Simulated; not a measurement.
# Ir6N8Pb2, r2SCAN: a self-consistent calculation at fixed positions

Program: an electronic-structure code (development build), plane waves with its own PAW datasets. The cell is a stack of two films. It was generated, and needn't be a real material.

## Input

Lengths are in Å, energies in eV and positions fractional. Keys for the starting density, mixing and convergence are left out.

```yaml
crystal:
  lattice:
    - [4.430596, -0.100647, -0.004882]
    - [-1.724933, 3.449941, -0.019491]
    - [-0.013965, -0.079746, 13.178586]
  atoms:
    - { symbol: Ir, position: [0.349701, 0.326173, 0.03829] }
    - { symbol: Ir, position: [0.410949, 0.564901, 0.316818] }
    - { symbol: Ir, position: [0.907897, 0.610088, 0.21271] }
    - { symbol: Ir, position: [0.836741, 0.270436, 0.498178] }
    - { symbol: "N", position: [0.131752, 0.145016, 0.416497] }
    - { symbol: "N", position: [0.594698, 0.763952, 0.17016] }
    - { symbol: "N", position: [0.113282, 0.7592, 0.393255] }
    - { symbol: "N", position: [0.675637, 0.195122, 0.111851] }
    - { symbol: "N", position: [0.12748, 0.182947, 0.213503] }
    - { symbol: "N", position: [0.609493, 0.712206, 0.478755] }
    - { symbol: "N", position: [0.065576, 0.697763, 0.066381] }
    - { symbol: "N", position: [0.64283, 0.241042, 0.324354] }
    - { symbol: Pb, position: [0.777352, 0.902583, 0.918538] }
    - { symbol: Pb, position: [0.089064, 0.573438, 0.728742] }
    - { symbol: Ir, position: [0.474206, 0.284414, 0.821242] }
    - { symbol: Ir, position: [0.489046, 0.307079, 0.622603] }
kpoints:
  mp_grid: { grid: [5, 5, 2], shift: [0.0, 0.0, 0.0] }
magnetization:
  spin_polarized: false
scf:
  occupations: { method: fermi_dirac }
  lower_state_search: "off"
hamiltonian:
  pseudopotentials: { kind: paw }
  xc: r2scan
basis:
  ecutwfc: 500
```

## Result

- Free energy: -98588.3471 eV per cell, -6161.7717 eV per atom (its zero depends on the PAW datasets)
- Energy extrapolated to zero smearing: -98588.1977 eV per cell
- Valence electrons: 170
- k-points at the start of the run: 26
- Spin: not polarised

Electrons near each atom are the smooth valence density's integral over a sphere (radii in Å: Ir 1.40, N 1.02, Pb 1.40). The spheres may overlap, only waves up to 11 Å⁻¹ are summed, and the values aren't ionic charges.

| Atom | Electrons |
|---|---|
| Ir 1 | 16.06 |
| Ir 2 | 16.74 |
| Ir 3 | 17.08 |
| Ir 4 | 16.48 |
| N 5 | 5.11 |
| N 6 | 5.01 |
| N 7 | 4.97 |
| N 8 | 4.90 |
| N 9 | 4.96 |
| N 10 | 4.77 |
| N 11 | 4.72 |
| N 12 | 4.88 |
| Pb 13 | 12.29 |
| Pb 14 | 12.23 |
| Ir 15 | 16.27 |
| Ir 16 | 16.12 |

Long-wave Fourier components of the smooth valence density, as its integral over the cell times exp(-iG·r), in electrons:

| h k l | d, Å | Re | Im |
|---|---|---|---|
| 0 0 1 | 13.178 | -1.55 | -13.5 |
| 0 0 2 | 6.589 | -7.01 | 1.04 |
| 0 0 3 | 4.393 | -4.31 | -0.34 |
| 1 0 0 | 3.918 | -14.5 | 3.57 |
| 1 0 -1 | 3.763 | -4.05 | 5.14 |
| 1 0 1 | 3.748 | -0.35 | -15.2 |
| 1 -1 0 | 3.510 | 10.8 | -13.8 |
| 0 1 0 | 3.410 | -28.5 | -21.3 |
| 1 -1 1 | 3.397 | 25.8 | -7.86 |
| 1 -1 -1 | 3.386 | 6.15 | -1.35 |
| 1 0 -2 | 3.379 | 0.89 | 12.6 |
| 1 0 2 | 3.356 | -0.41 | 5.73 |
| 0 1 -1 | 3.311 | -9.87 | 0.65 |
| 0 0 4 | 3.294 | 6.25 | -5.86 |

This state isn't known to be the ground state.
